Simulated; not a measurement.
# H16Mg8P, a composed functional: a self-consistent calculation at fixed positions

Program: an electronic-structure code (development build), plane waves with its own PAW datasets. The cell is a crystal's, with a point defect. It was generated, and needn't be a real material.

## Input

Lengths are in Å, energies in eV and positions fractional. Keys for the starting density, mixing and convergence are left out.

```yaml
crystal:
  lattice:
    - [9.085915, -0.016915, 0.008569]
    - [-0.005592, 4.448454, 2.992007]
    - [0.011322, -4.433091, 2.969034]
  atoms:
    - { symbol: H, position: [0.153054, 0.638614, 0.309342] }
    - { symbol: H, position: [0.14, 0.206931, 0.872172] }
    - { symbol: H, position: [0.663018, 0.622491, 0.314537] }
    - { symbol: H, position: [0.646897, 0.150004, 0.842212] }
    - { symbol: H, position: [0.097535, 0.160908, 0.330386] }
    - { symbol: H, position: [0.096203, 0.631787, 0.832979] }
    - { symbol: H, position: [0.599571, 0.104219, 0.31551] }
    - { symbol: H, position: [0.619214, 0.670954, 0.892659] }
    - { symbol: H, position: [0.355579, 0.863232, 0.160218] }
    - { symbol: H, position: [0.339607, 0.347276, 0.660429] }
    - { symbol: H, position: [0.853579, 0.876363, 0.140524] }
    - { symbol: H, position: [0.840692, 0.337844, 0.669423] }
    - { symbol: H, position: [0.416549, 0.356746, 0.154378] }
    - { symbol: H, position: [0.396997, 0.904891, 0.675968] }
    - { symbol: H, position: [0.91524, 0.318131, 0.152802] }
    - { symbol: H, position: [0.922312, 0.844566, 0.642456] }
    - { symbol: Mg, position: [0.991766, 0.010352, 0.011804] }
    - { symbol: Mg, position: [0.996676, 0.497794, 0.475613] }
    - { symbol: Mg, position: [0.49301, 0.032012, 0.037363] }
    - { symbol: Mg, position: [0.48873, 0.463526, 0.520035] }
    - { symbol: Mg, position: [0.259544, 0.527806, 0.021512] }
    - { symbol: Mg, position: [0.230373, 0.028383, 0.489074] }
    - { symbol: Mg, position: [0.757189, 0.524601, 0.999643] }
    - { symbol: Mg, position: [0.761322, 0.015447, 0.531173] }
    - { symbol: P, position: [0.007811, 0.044647, 0.574785] }
kpoints:
  mp_grid: { grid: [2, 4, 4], shift: [0.5, 0.0, 0.5] }
magnetization:
  spin_polarized: false
scf:
  occupations: { method: fermi_dirac, width: 0.1303 }
  lower_state_search: "off"
hamiltonian:
  pseudopotentials: { kind: paw }
  xc: { exchange: { pbe: 0.51, rpw86: 0.49 }, correlation: pbesol }
total_charge: 2
basis:
  ecutwfc: 420
```

## Result

- Free energy: -16471.5424 eV per cell, -658.8617 eV per atom (its zero depends on the PAW datasets)
- Energy extrapolated to zero smearing: -16471.4260 eV per cell
- Valence electrons: 99
- k-points at the start of the run: 16
- Spin: not polarised

Electrons near each atom are the smooth valence density's integral over a sphere (radii in Å: H 0.66, Mg 1.40, P 1.39). The spheres may overlap, only waves up to 11 Å⁻¹ are summed, and the values aren't ionic charges.

| Atom | Electrons |
|---|---|
| H 1 | 0.69 |
| H 2 | 0.63 |
| H 3 | 0.66 |
| H 4 | 0.67 |
| H 5 | 0.75 |
| H 6 | 0.66 |
| H 7 | 0.70 |
| H 8 | 0.68 |
| H 9 | 0.71 |
| H 10 | 0.72 |
| H 11 | 0.69 |
| H 12 | 0.69 |
| H 13 | 0.71 |
| H 14 | 0.64 |
| H 15 | 0.74 |
| H 16 | 0.81 |
| Mg 17 | 9.38 |
| Mg 18 | 9.12 |
| Mg 19 | 9.21 |
| Mg 20 | 8.85 |
| Mg 21 | 9.12 |
| Mg 22 | 9.45 |
| Mg 23 | 9.17 |
| Mg 24 | 9.26 |
| P 25 | 4.96 |

Long-wave Fourier components of the smooth valence density, as its integral over the cell times exp(-iG·r), in electrons:

| h k l | d, Å | Re | Im |
|---|---|---|---|
| 1 0 0 | 9.086 | 6.13 | -0.47 |
| 0 1 0 | 4.961 | 3.59 | -5.35 |
| 0 0 1 | 4.938 | -1.86 | -1.99 |
| 2 0 0 | 4.543 | 3.54 | 3.26 |
| 0 1 -1 | 4.441 | -3.73 | 4.46 |
| 1 -1 0 | 4.355 | 4.68 | -0.86 |
| 1 1 0 | 4.354 | 3.08 | 2.28 |
| 1 0 1 | 4.345 | -7.32 | 1.80 |
| 1 0 -1 | 4.332 | -1.38 | 0.49 |
| 1 -1 1 | 3.996 | -4.95 | 4.10 |
| 1 1 -1 | 3.984 | -1.41 | -4.38 |
| 2 -1 0 | 3.351 | 2.60 | 3.43 |
| 2 1 0 | 3.350 | 3.16 | -6.62 |
| 2 0 1 | 3.349 | -2.39 | 0.35 |

This state isn't known to be the ground state.
